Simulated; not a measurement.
# O10La3Re2, PBE: a self-consistent calculation at fixed positions

Program: an electronic-structure code (development build), plane waves with its own PAW datasets. The cell is a slab in vacuum. It was generated, and needn't be a real material.

## Input

Lengths are in Å, energies in eV and positions fractional. Keys for the starting density, mixing and convergence are left out.

```yaml
crystal:
  lattice:
    - [7.336618, 0.0, 0.0]
    - [1.891871, -5.374904, 0.0]
    - [0.0, 0.0, 21.22860521]
  atoms:
    - { symbol: O, position: [0.555845, 0.733617, 0.41151554] }
    - { symbol: O, position: [0.749456, 0.243517, 0.58403998] }
    - { symbol: O, position: [0.82124, 0.870692, 0.47813439] }
    - { symbol: O, position: [0.465446, 0.078742, 0.51000582] }
    - { symbol: La, position: [0.746814, 0.60791, 0.55717278] }
    - { symbol: La, position: [0.580787, 0.22481, 0.42551892] }
    - { symbol: O, position: [0.05559, 0.81095, 0.59598345] }
    - { symbol: O, position: [0.436709, 0.512084, 0.53271726] }
    - { symbol: O, position: [0.249009, 0.132076, 0.40427699] }
    - { symbol: O, position: [0.899226, 0.390934, 0.45873377] }
    - { symbol: La, position: [0.132774, 0.986631, 0.49948944] }
    - { symbol: Re, position: [0.869157, 0.632942, 0.40401655] }
    - { symbol: Re, position: [0.438219, 0.26444, 0.59500122] }
    - { symbol: O, position: [0.116229, 0.625713, 0.40983332] }
    - { symbol: O, position: [0.155375, 0.281324, 0.57659697] }
kpoints:
  mp_grid: { grid: [3, 4, 1], shift: [0.0, 0.5, 0.0] }
magnetization:
  spin_polarized: false
scf:
  occupations: { method: fermi_dirac }
hamiltonian:
  pseudopotentials: { kind: paw }
  xc: pbe
basis:
  ecutwfc: 420
```

## Result

- Free energy: -46155.4420 eV per cell, -3077.0295 eV per atom (its zero depends on the PAW datasets)
- Energy extrapolated to zero smearing: -46155.1725 eV per cell
- Valence electrons: 123
- k-points at the start of the run: 6
- Spin: not polarised

Electrons near each atom are the smooth valence density's integral over a sphere (radii in Å: O 0.95, La 1.40, Re 1.40). The spheres may overlap, only waves up to 11 Å⁻¹ are summed, and the values aren't ionic charges.

| Atom | Electrons |
|---|---|
| O 1 | 5.44 |
| O 2 | 5.55 |
| O 3 | 5.65 |
| O 4 | 5.60 |
| La 5 | 8.26 |
| La 6 | 8.15 |
| O 7 | 5.36 |
| O 8 | 5.60 |
| O 9 | 5.41 |
| O 10 | 5.80 |
| La 11 | 8.17 |
| Re 12 | 14.32 |
| Re 13 | 13.43 |
| O 14 | 5.61 |
| O 15 | 5.51 |

Long-wave Fourier components of the smooth valence density, as the integral over the cell of the density times exp(-iG·r), in electrons:

| h k l | d, Å | Re | Im |
|---|---|---|---|
| 0 0 1 | 21.229 | -109 | -2.48 |
| 0 0 2 | 10.614 | 71.2 | 3.58 |
| 0 0 3 | 7.076 | -24.9 | -2.73 |
| 1 0 0 | 6.920 | -1.07 | 7.14 |
| 1 0 1 | 6.580 | 6.02 | -12.5 |
| 1 0 -1 | 6.580 | -3.87 | -0.71 |
| 1 0 2 | 5.797 | -9.26 | 15.0 |
| 1 0 -2 | 5.797 | 7.09 | -4.60 |
| 0 1 0 | 5.375 | -6.55 | -7.14 |
| 0 0 4 | 5.307 | -14.5 | 0.41 |
| 0 1 1 | 5.210 | 16.3 | 8.47 |
| 0 1 -1 | 5.210 | -6.74 | 4.19 |
| 1 1 0 | 5.154 | -16.7 | 8.90 |
| 1 1 1 | 5.009 | 7.84 | 2.47 |

This state isn't known to be the ground state.
